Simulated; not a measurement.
# Li2O4Fe2, r2SCAN +U: a self-consistent calculation at fixed positions

Program: an electronic-structure code (development build), plane waves with its own PAW datasets. The cell is a known structure type with other elements put in, at an estimated volume. It was generated, and needn't be a real material.

## Input

Lengths are in Å, energies in eV and positions fractional. Keys for the starting density, mixing and convergence are left out.

```yaml
crystal:
  lattice:
    - [2.85215995, -1.64669379, 4.76648986]
    - [-1.42608048, 2.47004571, 0.0]
    - [2.85215995, 1.64669379, -4.76648986]
  atoms:
    - { symbol: Li, position: [0.0, 0.0, 0.0], spin: 0.0 }
    - { symbol: Li, position: [0.5, 0.0, 0.5], spin: 0.0 }
    - { symbol: O, position: [0.468, 0.468, 0.766], spin: 0.0 }
    - { symbol: O, position: [0.968, 0.468, 0.266], spin: 0.0 }
    - { symbol: O, position: [0.032, 0.532, 0.734], spin: 0.0 }
    - { symbol: O, position: [0.532, 0.532, 0.234], spin: 0.0 }
    - { symbol: Fe, position: [0.0, 0.0, 0.5], spin: 4.0 }
    - { symbol: Fe, position: [0.5, 0.0, 0.0], spin: -4.0 }
kpoints:
  mp_grid: { grid: [5, 8, 4], shift: [0.0, 0.0, 0.5] }
magnetization:
  spin_polarized: true
scf:
  occupations: { method: methfessel_paxton, width: 0.1504 }
hamiltonian:
  pseudopotentials: { kind: paw }
  xc: r2scan
  hubbard:
    projectors: all-electron-ortho-atomic
    sites: [{ species: Fe, l: d, u_eff: 2.19 }]
basis:
  ecutwfc: 500
```

## Result

- Free energy: -11657.7994 eV per cell, -1457.2249 eV per atom (its zero depends on the PAW datasets)
- Energy extrapolated to zero smearing: -11657.7994 eV per cell
- Valence electrons: 62
- k-points at the start of the run: 80
- Spin: collinear
- Total spin moment of the cell: about 0.0 μB

Electrons near each atom are the smooth valence density's integral over a sphere (radii in Å: Li 1.40, O 0.95, Fe 1.40). The spheres may overlap, only waves up to 11 Å⁻¹ are summed, and the values aren't ionic charges. The spin moments are the program's own, from other spheres that don't overlap.

| Atom | Electrons | Spin moment, μB |
|---|---|---|
| Li 1 | 3.16 | 0.01 |
| Li 2 | 3.16 | -0.01 |
| O 3 | 5.90 | -0.10 |
| O 4 | 5.90 | 0.10 |
| O 5 | 5.90 | 0.10 |
| O 6 | 5.90 | -0.10 |
| Fe 7 | 16.87 | 3.85 |
| Fe 8 | 16.87 | -3.85 |

Long-wave Fourier components of the smooth valence density, as its integral over the cell times exp(-iG·r), in electrons:

| h k l | d, Å | Re | Im |
|---|---|---|---|
| 1 0 -1 | 4.766 | -28.8 | 0.00 |
| 1 -1 -1 | 2.434 | -14.7 | 0.00 |
| 1 -1 1 | 2.434 | -14.7 | 0.00 |
| 1 0 1 | 2.434 | -14.7 | 0.00 |
| 2 0 -2 | 2.383 | 10.2 | 0.00 |
| 0 1 0 | 2.335 | 7.73 | 0.00 |
| 2 -1 0 | 2.335 | 7.73 | 0.00 |
| 0 0 2 | 2.335 | 7.74 | 0.00 |
| 0 1 -2 | 2.032 | 31.6 | 0.00 |
| 2 -1 -2 | 2.032 | 31.6 | 0.00 |
| 2 0 0 | 2.032 | 31.6 | 0.00 |
| 1 1 -1 | 1.869 | -7.40 | 0.00 |
| 3 -1 -1 | 1.869 | -7.40 | 0.00 |
| 1 0 -3 | 1.869 | -7.42 | 0.00 |

This state isn't known to be the ground state.
